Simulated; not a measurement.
# Cu4S8Y4, r2SCAN: a self-consistent calculation at fixed positions

Program: an electronic-structure code (development build), plane waves with its own PAW datasets. The cell matches entry 1526830 of the Crystallography Open Database, at 0.964 times its volume per atom.

## Input

Lengths are in Å, energies in eV and positions fractional. Keys for the starting density, mixing and convergence are left out.

```yaml
crystal:
  lattice:
    - [13.28748571, 0.0, 0.0]
    - [0.0, 3.93221869, 0.0]
    - [0.0, 0.0, 6.21340334]
  atoms:
    - { symbol: Cu, position: [0.4465, 0.25, 0.3919] }
    - { symbol: Cu, position: [0.0535, 0.75, 0.8919] }
    - { symbol: Cu, position: [0.9465, 0.25, 0.1081] }
    - { symbol: Cu, position: [0.5535, 0.75, 0.6081] }
    - { symbol: S, position: [0.4623, 0.25, 0.7597] }
    - { symbol: S, position: [0.0377, 0.75, 0.2597] }
    - { symbol: S, position: [0.9623, 0.25, 0.7403] }
    - { symbol: S, position: [0.5377, 0.75, 0.2403] }
    - { symbol: "Y", position: [0.13488, 0.25, 0.4925] }
    - { symbol: "Y", position: [0.36512, 0.75, 0.9925] }
    - { symbol: "Y", position: [0.63488, 0.25, 0.0075] }
    - { symbol: "Y", position: [0.86512, 0.75, 0.5075] }
    - { symbol: S, position: [0.2934, 0.25, 0.231] }
    - { symbol: S, position: [0.2066, 0.75, 0.731] }
    - { symbol: S, position: [0.7934, 0.25, 0.269] }
    - { symbol: S, position: [0.7066, 0.75, 0.769] }
kpoints:
  mp_grid: { grid: [2, 5, 3], shift: [0.5, 0.0, 0.5] }
magnetization:
  spin_polarized: false
scf:
  occupations: { method: fermi_dirac }
  lower_state_search: "off"
hamiltonian:
  pseudopotentials: { kind: paw }
  xc: r2scan
basis:
  ecutwfc: 500
```

## Result

- Free energy: -49235.9455 eV per cell, -3077.2466 eV per atom (its zero depends on the PAW datasets)
- Energy extrapolated to zero smearing: -49235.9455 eV per cell
- Valence electrons: 168
- k-points at the start of the run: 6
- Spin: not polarised

Electrons near each atom are the smooth valence density's integral over a sphere (radii in Å: Cu 1.40, S 1.32, Y 1.40). The spheres may overlap, only waves up to 11 Å⁻¹ are summed, and the values aren't ionic charges.

| Atom | Electrons |
|---|---|
| Cu 1 | 18.63 |
| Cu 2 | 18.63 |
| Cu 3 | 18.63 |
| Cu 4 | 18.63 |
| S 5 | 5.54 |
| S 6 | 5.54 |
| S 7 | 5.54 |
| S 8 | 5.54 |
| Y 9 | 8.85 |
| Y 10 | 8.85 |
| Y 11 | 8.85 |
| Y 12 | 8.85 |
| S 13 | 5.54 |
| S 14 | 5.54 |
| S 15 | 5.54 |
| S 16 | 5.54 |

Long-wave Fourier components of the smooth valence density, as its integral over the cell times exp(-iG·r), in electrons:

| h k l | d, Å | Re | Im |
|---|---|---|---|
| 2 0 0 | 6.644 | 51.8 | 0.00 |
| 1 0 1 | 5.628 | 27.1 | 0.00 |
| 1 0 -1 | 5.628 | 27.1 | 0.00 |
| 2 0 1 | 4.538 | 25.9 | 0.00 |
| 2 0 -1 | 4.538 | -25.9 | 0.00 |
| 3 0 1 | 3.607 | 47.0 | 0.00 |
| 3 0 -1 | 3.607 | 47.0 | 0.00 |
| 2 1 0 | 3.384 | 27.3 | 0.00 |
| 2 -1 0 | 3.384 | -27.3 | 0.00 |
| 0 1 1 | 3.323 | -39.2 | 0.00 |
| 0 1 -1 | 3.323 | 39.2 | 0.00 |
| 4 0 0 | 3.322 | 4.15 | 0.00 |
| 1 1 1 | 3.224 | 30.6 | 0.00 |
| 1 1 -1 | 3.224 | 30.6 | 0.00 |

This state isn't known to be the ground state.
